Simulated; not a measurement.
# Na2, PBE: a self-consistent calculation at fixed positions

Program: an electronic-structure code (development build), plane waves with its own PAW datasets. The system is an isolated atom, molecule or cluster in a periodic box.

## Input

Lengths are in Å, energies in eV and positions fractional. Keys for the starting density, mixing and convergence are left out.

```yaml
crystal:
  lattice:
    - [10.646416, 0.0, 0.0]
    - [0.0, 9.687942, 0.0]
    - [0.0, 0.0, 9.103551]
  atoms:
    - { symbol: Na, position: [0.607813107, 0.414013498, 0.562174552], spin: 2.0 }
    - { symbol: Na, position: [0.392186893, 0.585986502, 0.437825448] }
kpoints:
  mp_grid: { grid: [1, 1, 1], shift: [0.0, 0.0, 0.0] }
magnetization:
  spin_polarized: true
scf:
  occupations: { method: cold, width: 0.0249 }
hamiltonian:
  pseudopotentials: { kind: paw }
  xc: pbe
basis:
  ecutwfc: 420
```

## Result

- Free energy: -2971.5379 eV per cell, -1485.7689 eV per atom (its zero depends on the PAW datasets)
- Energy extrapolated to zero smearing: -2971.5379 eV per cell
- Valence electrons: 18
- k-points at the start of the run: 1
- Spin: collinear, with every site's spin moment under 0.01 μB

Electrons near each atom are the smooth valence density's integral over a sphere (radii in Å: Na 1.40). The spheres may overlap, only waves up to 11 Å⁻¹ are summed, and the values aren't ionic charges.

| Atom | Electrons |
|---|---|
| Na 1 | 8.20 |
| Na 2 | 8.20 |

Long-wave Fourier components of the smooth valence density, as its integral over the cell times exp(-iG·r), in electrons:

| h k l | d, Å | Re | Im |
|---|---|---|---|
| 1 0 0 | 10.646 | -13.6 | 0.00 |
| 0 1 0 | 9.688 | -14.7 | 0.00 |
| 0 0 1 | 9.104 | -15.7 | 0.00 |
| 1 1 0 | 7.165 | 16.3 | 0.00 |
| 1 -1 0 | 7.165 | 6.06 | 0.00 |
| 1 0 1 | 6.919 | 8.17 | 0.00 |
| 1 0 -1 | 6.919 | 15.7 | 0.00 |
| 0 1 1 | 6.634 | 16.1 | 0.00 |
| 0 1 -1 | 6.634 | 9.92 | 0.00 |
| 1 1 1 | 5.630 | -13.7 | 0.00 |
| 1 1 -1 | 5.630 | -15.3 | 0.00 |
| 1 -1 1 | 5.630 | 0.21 | 0.00 |
| 1 -1 -1 | 5.630 | -10.8 | 0.00 |
| 2 0 0 | 5.323 | 3.63 | 0.00 |

This state isn't known to be the ground state.
